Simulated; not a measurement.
# Ca4Si6Ag2, a composed functional: a self-consistent calculation at fixed positions

Program: an electronic-structure code (development build), plane waves with its own PAW datasets. The cell is a crystal's, with a point defect. It was generated, and needn't be a real material.

## Input

Lengths are in Å, energies in eV and positions fractional. Keys for the starting density, mixing and convergence are left out.

```yaml
crystal:
  lattice:
    - [-3.960466, 7.043361, 0.07195]
    - [4.074075, 0.10887, 4.25878]
    - [4.121821, 7.136591, 0.135292]
  atoms:
    - { symbol: Ca, position: [0.238547, 0.489351, 0.761141] }
    - { symbol: Ca, position: [0.742605, 0.524646, 0.237127] }
    - { symbol: Si, position: [0.248091, 0.523653, 0.237393] }
    - { symbol: Ca, position: [0.738378, 0.485964, 0.768745] }
    - { symbol: Si, position: [0.818156, 0.969134, 0.331462] }
    - { symbol: Si, position: [0.173773, 0.982913, 0.679752] }
    - { symbol: Ca, position: [0.694943, 0.041487, 0.123018] }
    - { symbol: Si, position: [0.335233, 0.011992, 0.818022] }
    - { symbol: Si, position: [0.190738, 0.039435, 0.124736] }
    - { symbol: Si, position: [0.838616, 0.997438, 0.832828] }
    - { symbol: Ag, position: [0.672743, 0.977281, 0.648126] }
    - { symbol: Ag, position: [0.331511, 0.025549, 0.338501] }
kpoints:
  mp_grid: { grid: [4, 4, 4], shift: [0.5, 0.5, 0.5] }
magnetization:
  spin_polarized: false
scf:
  occupations: { method: fermi_dirac, width: 0.0233 }
  lower_state_search: "off"
hamiltonian:
  pseudopotentials: { kind: paw }
  xc: { exchange: rpw86, correlation: none }
basis:
  ecutwfc: 420
```

## Result

- Free energy: -26180.6086 eV per cell, -2181.7174 eV per atom (its zero depends on the PAW datasets)
- Energy extrapolated to zero smearing: -26180.6031 eV per cell
- Valence electrons: 102
- k-points at the start of the run: 32
- Spin: not polarised

Electrons near each atom are the smooth valence density's integral over a sphere (radii in Å: Ca 1.40, Si 1.40, Ag 1.40). The spheres may overlap, only waves up to 11 Å⁻¹ are summed, and the values aren't ionic charges.

| Atom | Electrons |
|---|---|
| Ca 1 | 8.59 |
| Ca 2 | 8.58 |
| Si 3 | 2.80 |
| Ca 4 | 8.54 |
| Si 5 | 3.74 |
| Si 6 | 3.83 |
| Ca 7 | 9.26 |
| Si 8 | 3.74 |
| Si 9 | 3.53 |
| Si 10 | 3.66 |
| Ag 11 | 18.37 |
| Ag 12 | 18.39 |

Long-wave Fourier components of the smooth valence density, as its integral over the cell times exp(-iG·r), in electrons:

| h k l | d, Å | Re | Im |
|---|---|---|---|
| 1 0 1 | 7.086 | -3.88 | 5.92 |
| 0 1 1 | 5.507 | -16.1 | -10.8 |
| 1 0 0 | 5.372 | -15.4 | 10.6 |
| 1 -1 0 | 5.366 | -10.2 | -1.07 |
| 0 0 1 | 5.358 | -8.49 | 1.89 |
| 0 1 0 | 4.225 | 24.7 | -1.80 |
| 1 -1 -1 | 4.040 | 25.0 | 0.54 |
| 1 1 2 | 3.752 | 29.0 | 6.95 |
| 1 1 1 | 3.676 | -8.46 | 3.89 |
| 2 0 1 | 3.669 | 19.6 | -3.71 |
| 1 0 2 | 3.655 | 29.6 | -0.38 |
| 2 -1 1 | 3.620 | 22.8 | 3.70 |
| 1 -1 1 | 3.584 | -18.0 | 2.23 |
| 0 1 2 | 3.544 | 8.57 | -6.99 |

This state isn't known to be the ground state.
